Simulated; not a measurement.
# ZnAgF3, HSE06: a self-consistent calculation at fixed positions

Program: an electronic-structure code (development build), plane waves with its own PAW datasets. The cell is strained, with displaced atoms. It was generated, and needn't be a real material.

## Input

Lengths are in Å, energies in eV and positions fractional. Keys for the starting density, mixing and convergence are left out.

```yaml
crystal:
  lattice:
    - [3.955705, 0.070059, -0.011237]
    - [0.070059, 3.875357, -0.012929]
    - [-0.011237, -0.012929, 3.782408]
  atoms:
    - { symbol: Zn, position: [0.481884, 0.475664, 0.479994] }
    - { symbol: Ag, position: [0.008483, 0.043915, 0.973369] }
    - { symbol: F, position: [0.499248, 0.497241, 0.981354] }
    - { symbol: F, position: [0.985613, 0.503602, 0.51546] }
    - { symbol: F, position: [0.471052, 0.980525, 0.502841] }
kpoints:
  mp_grid: { grid: [3, 3, 3], shift: [0, 0, 0] }
magnetization:
  spin_polarized: false
scf:
  occupations: { method: fermi_dirac }
hamiltonian:
  pseudopotentials: { kind: paw }
  xc: hse06
basis:
  ecutwfc: 420
```

## Result

The hybrid ran on the mesh above. Its free energy and density were then corrected to a 5×5×5 mesh, by adding the change that a PBE run showed between the two meshes.

- Free energy: -13337.6734 eV per cell, -2667.5347 eV per atom (its zero depends on the PAW datasets)
- Valence electrons: 52
- k-points at the start of the run: 14
- Spin: not polarised

Electrons near each atom are the smooth valence density's integral over a sphere (radii in Å: Zn 1.40, Ag 1.40, F 0.96). The spheres may overlap, only waves up to 11 Å⁻¹ are summed, and the values aren't ionic charges.

| Atom | Electrons |
|---|---|
| Zn 1 | 12.29 |
| Ag 2 | 17.76 |
| F 3 | 6.81 |
| F 4 | 6.78 |
| F 5 | 6.79 |

Long-wave Fourier components of the smooth valence density, as its integral over the cell times exp(-iG·r), in electrons:

| h k l | d, Å | Re | Im |
|---|---|---|---|
| 1 0 0 | 3.954 | -0.69 | -2.45 |
| 0 1 0 | 3.873 | -1.33 | -4.65 |
| 0 0 1 | 3.782 | -1.01 | 2.66 |
| 1 1 0 | 2.818 | 14.3 | -3.62 |
| 1 0 -1 | 2.741 | 14.4 | -2.05 |
| 1 0 1 | 2.725 | 14.3 | 3.50 |
| 1 -1 0 | 2.719 | 14.3 | 1.33 |
| 0 1 -1 | 2.715 | 13.5 | -4.67 |
| 0 1 1 | 2.697 | 14.2 | -0.94 |
| 1 1 -1 | 2.269 | 15.0 | -4.01 |
| 1 1 1 | 2.250 | 16.5 | -2.56 |
| 1 -1 1 | 2.208 | 15.2 | 3.79 |
| 1 -1 -1 | 2.207 | 15.9 | 2.39 |
| 2 0 0 | 1.977 | 26.2 | 2.73 |

This state isn't known to be the ground state.
